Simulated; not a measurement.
# Sm4Bi4, a composed functional: a self-consistent calculation at fixed positions

Program: an electronic-structure code (development build), plane waves with its own PAW datasets. The cell is disordered. It was generated, and needn't be a real material.

## Input

Lengths are in Å, energies in eV and positions fractional. Keys for the starting density, mixing and convergence are left out.

```yaml
crystal:
  lattice:
    - [7.80552, -0.843318, -0.200416]
    - [-0.56423, 5.927401, -0.905947]
    - [-0.75379, 0.523816, 6.019439]
  atoms:
    - { symbol: Sm, position: [0.461527, 0.119381, 0.206085] }
    - { symbol: Sm, position: [0.642267, 0.638369, 0.992592] }
    - { symbol: Sm, position: [0.850726, 0.534674, 0.527262] }
    - { symbol: Sm, position: [0.297996, 0.838249, 0.658846] }
    - { symbol: Bi, position: [0.048075, 0.113654, 0.994418] }
    - { symbol: Bi, position: [0.18486, 0.298399, 0.48791] }
    - { symbol: Bi, position: [0.730492, 0.010781, 0.635679] }
    - { symbol: Bi, position: [0.245542, 0.590142, 0.118065] }
kpoints:
  mp_grid: { grid: [3, 3, 3], shift: [0.0, 0.0, 0.0] }
magnetization:
  spin_polarized: false
scf:
  occupations: { method: cold, width: 0.0935 }
  lower_state_search: "off"
hamiltonian:
  pseudopotentials: { kind: paw }
  xc: { exchange: slater, correlation: lda }
basis:
  ecutwfc: 420
```

## Result

- Free energy: -80519.0907 eV per cell, -10064.8863 eV per atom (its zero depends on the PAW datasets)
- Energy extrapolated to zero smearing: -80518.9914 eV per cell
- Valence electrons: 124
- k-points at the start of the run: 14
- Spin: not polarised

Electrons near each atom are the smooth valence density's integral over a sphere (radii in Å: Sm 1.40, Bi 1.40). The spheres may overlap, only waves up to 11 Å⁻¹ are summed, and the values aren't ionic charges.

| Atom | Electrons |
|---|---|
| Sm 1 | 13.74 |
| Sm 2 | 13.71 |
| Sm 3 | 13.72 |
| Sm 4 | 13.74 |
| Bi 5 | 12.89 |
| Bi 6 | 12.98 |
| Bi 7 | 12.98 |
| Bi 8 | 12.97 |

Long-wave Fourier components of the smooth valence density, as its integral over the cell times exp(-iG·r), in electrons:

| h k l | d, Å | Re | Im |
|---|---|---|---|
| 1 0 0 | 7.589 | -1.71 | -10.9 |
| 0 0 1 | 5.991 | -2.45 | 1.73 |
| 0 1 0 | 5.885 | 2.88 | 0.98 |
| 1 -1 0 | 5.198 | -0.65 | 8.61 |
| 1 0 -1 | 5.151 | 3.89 | -11.9 |
| 0 1 -1 | 4.391 | 12.9 | -2.63 |
| 1 0 1 | 4.354 | -19.3 | 4.12 |
| 1 1 0 | 4.246 | -13.2 | -12.0 |
| 0 1 1 | 4.029 | -11.9 | 15.7 |
| 1 -1 -1 | 4.010 | 24.3 | 6.86 |
| 1 -1 1 | 3.848 | 11.3 | 4.24 |
| 2 0 0 | 3.795 | -22.8 | -5.03 |
| 1 1 -1 | 3.755 | 6.82 | -15.4 |
| 2 -1 0 | 3.538 | 18.9 | 18.3 |

This state isn't known to be the ground state.
